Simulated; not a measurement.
# S3Ga7Ag2, BLYP with spin-orbit coupling: a self-consistent calculation at fixed positions

Program: an electronic-structure code (development build), plane waves with its own PAW datasets. The cell is a known structure type with other elements put in, at an estimated volume. It was generated, and needn't be a real material.

## Input

Lengths are in Å, energies in eV and positions fractional. Keys for the starting density, mixing and convergence are left out.

```yaml
crystal:
  lattice:
    - [2.751849, 4.766342, 0.0]
    - [-2.751849, 4.766342, 0.0]
    - [0.0, -3.177558, 8.694317]
  atoms:
    - { symbol: S, position: [0.0, 0.0, 0.0] }
    - { symbol: S, position: [0.1419, 0.1419, 0.4257] }
    - { symbol: S, position: [0.8581, 0.8581, 0.5743] }
    - { symbol: Ga, position: [0.5859, 0.0798, 0.2516] }
    - { symbol: Ga, position: [0.5859, 0.5859, 0.2516] }
    - { symbol: Ga, position: [0.0798, 0.5859, 0.2516] }
    - { symbol: Ga, position: [0.4141, 0.9202, 0.7484] }
    - { symbol: Ga, position: [0.9202, 0.4141, 0.7484] }
    - { symbol: Ga, position: [0.4141, 0.4141, 0.7484] }
    - { symbol: Ga, position: [0.5, 0.5, 0.5] }
    - { symbol: Ag, position: [0.3357, 0.3357, 0.0071] }
    - { symbol: Ag, position: [0.6643, 0.6643, 0.9929] }
kpoints:
  mp_grid: { grid: [4, 4, 2], shift: [0.0, 0.0, 0.5] }
magnetization:
  noncollinear: true
  spin_orbit: true
scf:
  occupations: { method: cold, width: 0.0102 }
hamiltonian:
  pseudopotentials: { kind: paw_fr }
  xc: blyp
basis:
  ecutwfc: 420
```

## Result

- Free energy: -44483.4090 eV per cell, -3706.9508 eV per atom (its zero depends on the PAW datasets)
- Energy extrapolated to zero smearing: -44483.4088 eV per cell
- Valence electrons: 147
- k-points at the start of the run: 10
- Spin: spinor wavefunctions, with every site's spin moment under 0.01 μB

Electrons near each atom are the smooth valence density's integral over a sphere (radii in Å: S 1.32, Ga 1.40, Ag 1.40). The spheres may overlap, only waves up to 11 Å⁻¹ are summed, and the values aren't ionic charges.

| Atom | Electrons |
|---|---|
| S 1 | 5.09 |
| S 2 | 5.08 |
| S 3 | 5.08 |
| Ga 4 | 11.95 |
| Ga 5 | 11.96 |
| Ga 6 | 11.95 |
| Ga 7 | 11.95 |
| Ga 8 | 11.95 |
| Ga 9 | 11.96 |
| Ga 10 | 11.97 |
| Ag 11 | 18.16 |
| Ag 12 | 18.16 |

Long-wave Fourier components of the smooth valence density, as its integral over the cell times exp(-iG·r), in electrons:

| h k l | d, Å | Re | Im |
|---|---|---|---|
| 0 0 1 | 8.694 | 18.6 | 0.00 |
| 0 1 0 | 4.689 | -35.6 | 0.00 |
| 1 1 -1 | 4.689 | -35.6 | 0.00 |
| 1 0 0 | 4.689 | -35.6 | 0.00 |
| 0 1 -1 | 4.477 | -13.1 | 0.00 |
| 1 1 0 | 4.477 | -13.1 | 0.00 |
| 1 0 -1 | 4.477 | -13.1 | 0.00 |
| 0 0 2 | 4.347 | -13.5 | 0.00 |
| 0 1 1 | 3.848 | 2.36 | 0.00 |
| 1 0 1 | 3.848 | 2.36 | 0.00 |
| 1 1 -2 | 3.848 | 2.37 | 0.00 |
| 1 1 1 | 3.519 | -3.56 | 0.00 |
| 0 1 -2 | 3.519 | -3.55 | 0.00 |
| 1 0 -2 | 3.519 | -3.55 | 0.00 |

This state isn't known to be the ground state.
